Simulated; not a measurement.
# N2Ta2, PBE: a self-consistent calculation at fixed positions

Program: an electronic-structure code (development build), plane waves with its own PAW datasets. The cell is disordered. It was generated, and needn't be a real material.

## Input

Lengths are in Å, energies in eV and positions fractional. Keys for the starting density, mixing and convergence are left out.

```yaml
crystal:
  lattice:
    - [3.788064, -0.635733, 0.315635]
    - [-0.323284, 3.532077, -0.164495]
    - [0.476107, -0.345668, 3.137737]
  atoms:
    - { symbol: "N", position: [0.338812, 0.354742, 0.63933] }
    - { symbol: "N", position: [0.028742, 0.221093, 0.996664] }
    - { symbol: Ta, position: [0.887263, 0.524554, 0.591186] }
    - { symbol: Ta, position: [0.501037, 0.921102, 0.189614] }
kpoints:
  mp_grid: { grid: [5, 5, 6], shift: [0.5, 0.5, 0.0] }
magnetization:
  spin_polarized: false
scf:
  occupations: { method: fermi_dirac }
  lower_state_search: "off"
hamiltonian:
  pseudopotentials: { kind: paw }
  xc: pbe
basis:
  ecutwfc: 420
```

## Result

- Free energy: -20628.1786 eV per cell, -5157.0446 eV per atom (its zero depends on the PAW datasets)
- Energy extrapolated to zero smearing: -20628.1441 eV per cell
- Valence electrons: 36
- k-points at the start of the run: 76
- Spin: not polarised

Electrons near each atom are the smooth valence density's integral over a sphere (radii in Å: N 1.02, Ta 1.40). The spheres may overlap, only waves up to 11 Å⁻¹ are summed, and the values aren't ionic charges.

| Atom | Electrons |
|---|---|
| N 1 | 5.39 |
| N 2 | 5.34 |
| Ta 3 | 12.37 |
| Ta 4 | 11.94 |

Long-wave Fourier components of the smooth valence density, as its integral over the cell times exp(-iG·r), in electrons:

| h k l | d, Å | Re | Im |
|---|---|---|---|
| 1 0 0 | 3.639 | -0.19 | 1.57 |
| 0 1 0 | 3.410 | -2.41 | -1.65 |
| 0 0 1 | 3.076 | -2.12 | -0.06 |
| 1 -1 0 | 2.829 | -5.21 | 1.53 |
| 1 0 1 | 2.642 | -1.78 | 4.39 |
| 0 1 -1 | 2.421 | 3.86 | 6.95 |
| 1 -1 1 | 2.413 | 4.37 | 10.7 |
| 1 1 0 | 2.247 | -8.33 | -4.42 |
| 0 1 1 | 2.168 | 8.99 | -7.51 |
| 1 0 -1 | 2.137 | -0.88 | -5.42 |
| 1 1 1 | 1.867 | -0.11 | -1.53 |
| 1 -1 -1 | 1.858 | -2.20 | 1.30 |
| 2 0 0 | 1.820 | 4.05 | 3.63 |
| 2 -1 0 | 1.782 | 2.26 | -3.89 |

This state isn't known to be the ground state.
